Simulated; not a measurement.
# Tm4InGe4Ni2, PBE: a self-consistent calculation at fixed positions

Program: an electronic-structure code (development build), plane waves with its own PAW datasets. The cell is disordered. It was generated, and needn't be a real material.

## Input

Lengths are in Å, energies in eV and positions fractional. Keys for the starting density, mixing and convergence are left out.

```yaml
crystal:
  lattice:
    - [6.586179, -0.083824, -0.173553]
    - [0.814152, 6.296168, -0.409485]
    - [0.693138, -0.388746, 5.719103]
  atoms:
    - { symbol: Tm, position: [0.011136, 0.542451, 0.410931] }
    - { symbol: Tm, position: [0.417425, 0.796374, 0.312335] }
    - { symbol: Tm, position: [0.780549, 0.050502, 0.519022] }
    - { symbol: Tm, position: [0.246471, 0.506755, 0.884056] }
    - { symbol: In, position: [0.656304, 0.367033, 0.206933] }
    - { symbol: Ge, position: [0.984009, 0.864692, 0.095506] }
    - { symbol: Ge, position: [0.391392, 0.083722, 0.745931] }
    - { symbol: Ge, position: [0.654371, 0.995189, 0.989576] }
    - { symbol: Ge, position: [0.122298, 0.884658, 0.707379] }
    - { symbol: Ni, position: [0.199133, 0.151369, 0.13745] }
    - { symbol: Ni, position: [0.670757, 0.482104, 0.727308] }
kpoints:
  mp_grid: { grid: [3, 3, 3], shift: [0.0, 0.5, 0.5] }
magnetization:
  spin_polarized: false
scf:
  occupations: { method: fermi_dirac }
  lower_state_search: "off"
hamiltonian:
  pseudopotentials: { kind: paw }
  xc: pbe
basis:
  ecutwfc: 420
```

## Result

- Free energy: -86101.1493 eV per cell, -7827.3772 eV per atom (its zero depends on the PAW datasets)
- Energy extrapolated to zero smearing: -86100.4286 eV per cell
- Valence electrons: 197
- k-points at the start of the run: 14
- Spin: not polarised

Electrons near each atom are the smooth valence density's integral over a sphere (radii in Å: Tm 1.40, In 1.40, Ge 1.40, Ni 1.38). The spheres may overlap, only waves up to 11 Å⁻¹ are summed, and the values aren't ionic charges.

| Atom | Electrons |
|---|---|
| Tm 1 | 20.98 |
| Tm 2 | 20.98 |
| Tm 3 | 21.07 |
| Tm 4 | 21.01 |
| In 5 | 11.56 |
| Ge 6 | 13.28 |
| Ge 7 | 13.27 |
| Ge 8 | 13.16 |
| Ge 9 | 13.34 |
| Ni 10 | 17.47 |
| Ni 11 | 17.23 |

Long-wave Fourier components of the smooth valence density, as its integral over the cell times exp(-iG·r), in electrons:

| h k l | d, Å | Re | Im |
|---|---|---|---|
| 1 0 0 | 6.504 | 2.80 | -8.98 |
| 0 1 0 | 6.266 | 12.0 | 7.68 |
| 0 0 1 | 5.701 | 0.45 | -2.11 |
| 1 1 0 | 4.836 | 5.95 | 13.2 |
| 1 0 1 | 4.541 | -10.1 | -32.5 |
| 0 1 -1 | 4.513 | -4.65 | -2.17 |
| 1 -1 0 | 4.247 | -17.8 | -2.60 |
| 1 0 -1 | 4.072 | -7.41 | -15.8 |
| 0 1 1 | 3.972 | 10.5 | -15.7 |
| 1 1 -1 | 3.719 | 13.9 | 0.29 |
| 1 -1 1 | 3.697 | 42.6 | 5.87 |
| 1 1 1 | 3.658 | -22.0 | 18.0 |
| 2 0 0 | 3.252 | -20.4 | -18.1 |
| 1 -1 -1 | 3.174 | 14.5 | -10.6 |

This state isn't known to be the ground state.
